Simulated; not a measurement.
# P2Sn6Cr2, a composed functional: a self-consistent calculation at fixed positions

Program: an electronic-structure code (development build), plane waves with its own PAW datasets. The cell is a known structure type with other elements put in, at an estimated volume. It was generated, and needn't be a real material.

## Input

Lengths are in Å, energies in eV and positions fractional. Keys for the starting density, mixing and convergence are left out.

```yaml
crystal:
  lattice:
    - [6.479927, 0.0, 0.0]
    - [-3.239964, 5.611784, 0.0]
    - [0.0, 0.0, 6.019826]
  atoms:
    - { symbol: P, position: [0.3333, 0.6667, 0.75] }
    - { symbol: P, position: [0.6666, 0.3333, 0.25] }
    - { symbol: Sn, position: [0.19322, 0.3864, 0.25] }
    - { symbol: Sn, position: [0.80682, 0.19322, 0.75] }
    - { symbol: Sn, position: [0.6136, 0.80682, 0.25] }
    - { symbol: Sn, position: [0.80678, 0.6136, 0.75] }
    - { symbol: Sn, position: [0.19318, 0.80678, 0.25] }
    - { symbol: Sn, position: [0.3864, 0.19318, 0.75] }
    - { symbol: Cr, position: [0.0, 0.0, 0.0] }
    - { symbol: Cr, position: [0.0, 0.0, 0.5] }
kpoints:
  mp_grid: { grid: [3, 3, 3], shift: [0.0, 0.0, 0.0] }
magnetization:
  spin_polarized: false
scf:
  occupations: { method: fermi_dirac, width: 0.044 }
  lower_state_search: "off"
hamiltonian:
  pseudopotentials: { kind: paw }
  xc: { exchange: { pbe: 0.65, rpw86: 0.35 }, correlation: pbe }
basis:
  ecutwfc: 420
```

## Result

- Free energy: -44532.7588 eV per cell, -4453.2759 eV per atom (its zero depends on the PAW datasets)
- Energy extrapolated to zero smearing: -44532.6931 eV per cell
- Valence electrons: 122
- k-points at the start of the run: 10
- Spin: not polarised

Electrons near each atom are the smooth valence density's integral over a sphere (radii in Å: P 1.39, Sn 1.40, Cr 1.40). The spheres may overlap, only waves up to 11 Å⁻¹ are summed, and the values aren't ionic charges.

| Atom | Electrons |
|---|---|
| P 1 | 4.00 |
| P 2 | 4.00 |
| Sn 3 | 12.36 |
| Sn 4 | 12.36 |
| Sn 5 | 12.36 |
| Sn 6 | 12.36 |
| Sn 7 | 12.36 |
| Sn 8 | 12.36 |
| Cr 9 | 13.49 |
| Cr 10 | 13.49 |

Long-wave Fourier components of the smooth valence density, as its integral over the cell times exp(-iG·r), in electrons:

| h k l | d, Å | Re | Im |
|---|---|---|---|
| 0 1 0 | 5.612 | 19.6 | 0.00 |
| 1 -1 0 | 5.612 | 19.6 | 0.00 |
| 1 0 0 | 5.612 | 19.6 | 0.00 |
| 0 1 1 | 4.105 | 19.7 | 0.00 |
| 0 1 -1 | 4.105 | -19.7 | 0.00 |
| 1 -1 1 | 4.105 | 19.7 | 0.00 |
| 1 -1 -1 | 4.105 | -19.7 | 0.00 |
| 1 0 1 | 4.105 | -19.7 | 0.00 |
| 1 0 -1 | 4.105 | 19.7 | 0.00 |
| 1 -2 0 | 3.240 | 10.7 | 0.00 |
| 1 1 0 | 3.240 | 10.7 | 0.00 |
| 2 -1 0 | 3.240 | 10.7 | 0.00 |
| 0 0 2 | 3.010 | -33.5 | 0.00 |
| 0 2 0 | 2.806 | -4.51 | 0.00 |

This state isn't known to be the ground state.
